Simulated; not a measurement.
# Cl2H2Au2, revPBE: a self-consistent calculation at fixed positions

Program: an electronic-structure code (development build), plane waves with its own PAW datasets. The cell is a known structure type with other elements put in, at an estimated volume. It was generated, and needn't be a real material.

## Input

Lengths are in Å, energies in eV and positions fractional. Keys for the starting density, mixing and convergence are left out.

```yaml
crystal:
  lattice:
    - [3.649238, 0.0, 0.0]
    - [0.0, 3.649238, 0.0]
    - [0.0, 0.0, 6.490594]
  atoms:
    - { symbol: Cl, position: [0.25, 0.25, 0.6495] }
    - { symbol: Cl, position: [0.75, 0.75, 0.3505] }
    - { symbol: H, position: [0.75, 0.25, 0.0] }
    - { symbol: H, position: [0.25, 0.75, 0.0] }
    - { symbol: Au, position: [0.25, 0.25, 0.1949] }
    - { symbol: Au, position: [0.75, 0.75, 0.8051] }
kpoints:
  mp_grid: { grid: [5, 5, 3], shift: [0.0, 0.0, 0.5] }
magnetization:
  spin_polarized: false
scf:
  occupations: { method: cold, width: 0.0277 }
  lower_state_search: "off"
hamiltonian:
  pseudopotentials: { kind: paw }
  xc: revpbe
basis:
  ecutwfc: 420
```

## Result

- Free energy: -28511.8045 eV per cell, -4751.9674 eV per atom (its zero depends on the PAW datasets)
- Energy extrapolated to zero smearing: -28511.8047 eV per cell
- Valence electrons: 54
- k-points at the start of the run: 12
- Spin: not polarised

Electrons near each atom are the smooth valence density's integral over a sphere (radii in Å: Cl 1.28, H 0.66, Au 1.40). The spheres may overlap, only waves up to 11 Å⁻¹ are summed, and the values aren't ionic charges.

| Atom | Electrons |
|---|---|
| Cl 1 | 6.20 |
| Cl 2 | 6.20 |
| H 3 | 0.51 |
| H 4 | 0.51 |
| Au 5 | 17.57 |
| Au 6 | 17.57 |

Long-wave Fourier components of the smooth valence density, as its integral over the cell times exp(-iG·r), in electrons:

| h k l | d, Å | Re | Im |
|---|---|---|---|
| 0 0 1 | 6.491 | 6.12 | 0.00 |
| 0 0 2 | 3.245 | -20.1 | 0.00 |
| 0 1 1 | 3.181 | -16.9 | 0.00 |
| 0 1 -1 | 3.181 | 16.9 | 0.00 |
| 1 0 1 | 3.181 | -16.9 | 0.00 |
| 1 0 -1 | 3.181 | 16.9 | 0.00 |
| 1 1 0 | 2.580 | -24.6 | 0.00 |
| 1 -1 0 | 2.580 | 24.6 | 0.00 |
| 0 1 2 | 2.425 | -16.6 | 0.00 |
| 0 1 -2 | 2.425 | 16.6 | 0.00 |
| 1 0 2 | 2.425 | -16.6 | 0.00 |
| 1 0 -2 | 2.425 | 16.6 | 0.00 |
| 1 1 1 | 2.398 | -2.62 | 0.00 |
| 1 1 -1 | 2.398 | -2.62 | 0.00 |

This state isn't known to be the ground state.
